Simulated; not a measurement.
# C3N2Be6, a composed functional: a self-consistent calculation at fixed positions

Program: an electronic-structure code (development build), plane waves with its own PAW datasets. The cell is a known structure type with other elements put in, at an estimated volume. It was generated, and needn't be a real material.

## Input

Lengths are in Å, energies in eV and positions fractional. Keys for the starting density, mixing and convergence are left out.

```yaml
crystal:
  lattice:
    - [1.449769, 2.511073, 0.0]
    - [-1.449769, 2.511073, 0.0]
    - [0.0, -1.674046, 11.91179]
  atoms:
    - { symbol: C, position: [0.8641, 0.8641, 0.5923] }
    - { symbol: "N", position: [0.2597, 0.2597, 0.7791] }
    - { symbol: Be, position: [0.9137, 0.9137, 0.7411] }
    - { symbol: "N", position: [0.7406, 0.7406, 0.2218] }
    - { symbol: Be, position: [0.3092, 0.3092, 0.9276] }
    - { symbol: Be, position: [0.8069, 0.8069, 0.4207] }
    - { symbol: Be, position: [0.085, 0.085, 0.255] }
    - { symbol: C, position: [0.0, 0.0, 0.0] }
    - { symbol: Be, position: [0.1911, 0.1911, 0.5733] }
    - { symbol: C, position: [0.1351, 0.1351, 0.4053] }
    - { symbol: Be, position: [0.691, 0.691, 0.073] }
kpoints:
  mp_grid: { grid: [7, 7, 2], shift: [0.5, 0.5, 0.5] }
magnetization:
  spin_polarized: false
scf:
  occupations: { method: fermi_dirac }
  lower_state_search: "off"
hamiltonian:
  pseudopotentials: { kind: paw }
  xc: { exchange: rpbe, correlation: pbe }
basis:
  ecutwfc: 420
```

## Result

- Free energy: -2084.7053 eV per cell, -189.5187 eV per atom (its zero depends on the PAW datasets)
- Energy extrapolated to zero smearing: -2084.6168 eV per cell
- Valence electrons: 34
- k-points at the start of the run: 28
- Spin: not polarised

Electrons near each atom are the smooth valence density's integral over a sphere (radii in Å: C 1.06, N 1.02, Be 1.31). The spheres may overlap, only waves up to 11 Å⁻¹ are summed, and the values aren't ionic charges.

| Atom | Electrons |
|---|---|
| C 1 | 3.90 |
| N 2 | 4.91 |
| Be 3 | 3.40 |
| N 4 | 4.94 |
| Be 5 | 2.79 |
| Be 6 | 3.43 |
| Be 7 | 3.48 |
| C 8 | 3.84 |
| Be 9 | 3.42 |
| C 10 | 3.91 |
| Be 11 | 2.77 |

Long-wave Fourier components of the smooth valence density, as its integral over the cell times exp(-iG·r), in electrons:

| h k l | d, Å | Re | Im |
|---|---|---|---|
| 0 0 1 | 11.912 | -0.95 | -0.12 |
| 0 0 2 | 5.956 | -1.80 | 0.08 |
| 0 0 3 | 3.971 | 0.33 | 0.06 |
| 0 0 4 | 2.978 | 4.72 | -0.13 |
| 1 0 0 | 2.505 | 4.58 | 0.01 |
| 1 1 -1 | 2.505 | 4.57 | -0.01 |
| 0 1 0 | 2.505 | 4.58 | 0.01 |
| 1 0 -1 | 2.487 | -4.89 | 0.00 |
| 1 1 0 | 2.487 | -4.89 | 0.00 |
| 0 1 -1 | 2.487 | -4.89 | 0.00 |
| 0 1 1 | 2.417 | 3.52 | -0.06 |
| 1 0 1 | 2.417 | 3.52 | -0.06 |
| 1 1 -2 | 2.417 | 3.52 | 0.06 |
| 0 0 5 | 2.382 | 9.66 | 0.09 |

This state isn't known to be the ground state.
